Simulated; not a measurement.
# SmO5Ba2Re, r2SCAN: a self-consistent calculation at fixed positions

Program: an electronic-structure code (development build), plane waves with its own PAW datasets. The cell is a crystal's, with a point defect. It was generated, and needn't be a real material.

## Input

Lengths are in Å, energies in eV and positions fractional. Keys for the starting density, mixing and convergence are left out.

```yaml
crystal:
  lattice:
    - [-0.001749, 4.300964, 4.310531]
    - [4.298824, 0.002221, 4.306561]
    - [4.300949, 4.299118, 9.7e-05]
  atoms:
    - { symbol: Sm, position: [0.508197, 0.488712, 0.493504] }
    - { symbol: O, position: [0.242486, 0.755009, 0.251046] }
    - { symbol: O, position: [0.241064, 0.758429, 0.758943] }
    - { symbol: O, position: [0.750134, 0.251903, 0.752753] }
    - { symbol: O, position: [0.252583, 0.25803, 0.746443] }
    - { symbol: O, position: [0.759315, 0.752807, 0.243216] }
    - { symbol: Ba, position: [0.255511, 0.255732, 0.246243] }
    - { symbol: Ba, position: [0.74844, 0.742825, 0.750434] }
    - { symbol: Re, position: [0.006495, 0.996333, 0.004988] }
kpoints:
  mp_grid: { grid: [4, 4, 4], shift: [0.5, 0.0, 0.0] }
magnetization:
  spin_polarized: false
scf:
  occupations: { method: methfessel_paxton, width: 0.0524 }
hamiltonian:
  pseudopotentials: { kind: paw }
  xc: r2scan
basis:
  ecutwfc: 500
```

## Result

- Free energy: -33913.4532 eV per cell, -3768.1615 eV per atom (its zero depends on the PAW datasets)
- Energy extrapolated to zero smearing: -33913.4533 eV per cell
- Valence electrons: 81
- k-points at the start of the run: 32
- Spin: not polarised

Electrons near each atom are the smooth valence density's integral over a sphere (radii in Å: Sm 1.40, O 0.95, Ba 1.40, Re 1.40). The spheres may overlap, only waves up to 11 Å⁻¹ are summed, and the values aren't ionic charges.

| Atom | Electrons |
|---|---|
| Sm 1 | 14.06 |
| O 2 | 5.67 |
| O 3 | 5.64 |
| O 4 | 5.66 |
| O 5 | 5.67 |
| O 6 | 5.65 |
| Ba 7 | 7.32 |
| Ba 8 | 7.32 |
| Re 9 | 13.41 |

Long-wave Fourier components of the smooth valence density, as its integral over the cell times exp(-iG·r), in electrons:

| h k l | d, Å | Re | Im |
|---|---|---|---|
| 1 0 0 | 4.971 | -0.12 | -5.26 |
| 1 1 1 | 4.969 | 0.44 | 4.19 |
| 0 0 1 | 4.968 | 0.01 | 4.64 |
| 0 1 0 | 4.965 | -0.93 | 4.82 |
| 1 1 0 | 4.309 | 16.4 | 0.91 |
| 0 1 1 | 4.301 | 26.8 | 1.09 |
| 1 0 1 | 4.299 | 16.4 | -1.03 |
| 1 0 -1 | 3.045 | 19.3 | -0.52 |
| 2 1 1 | 3.045 | 10.3 | -0.13 |
| 1 2 1 | 3.042 | 19.2 | 1.78 |
| 0 1 -1 | 3.042 | 10.3 | 1.36 |
| 1 1 2 | 3.041 | 19.3 | 0.88 |
| 1 -1 0 | 3.040 | 19.2 | -2.59 |
| 2 1 0 | 2.599 | 0.25 | -4.10 |

This state isn't known to be the ground state.
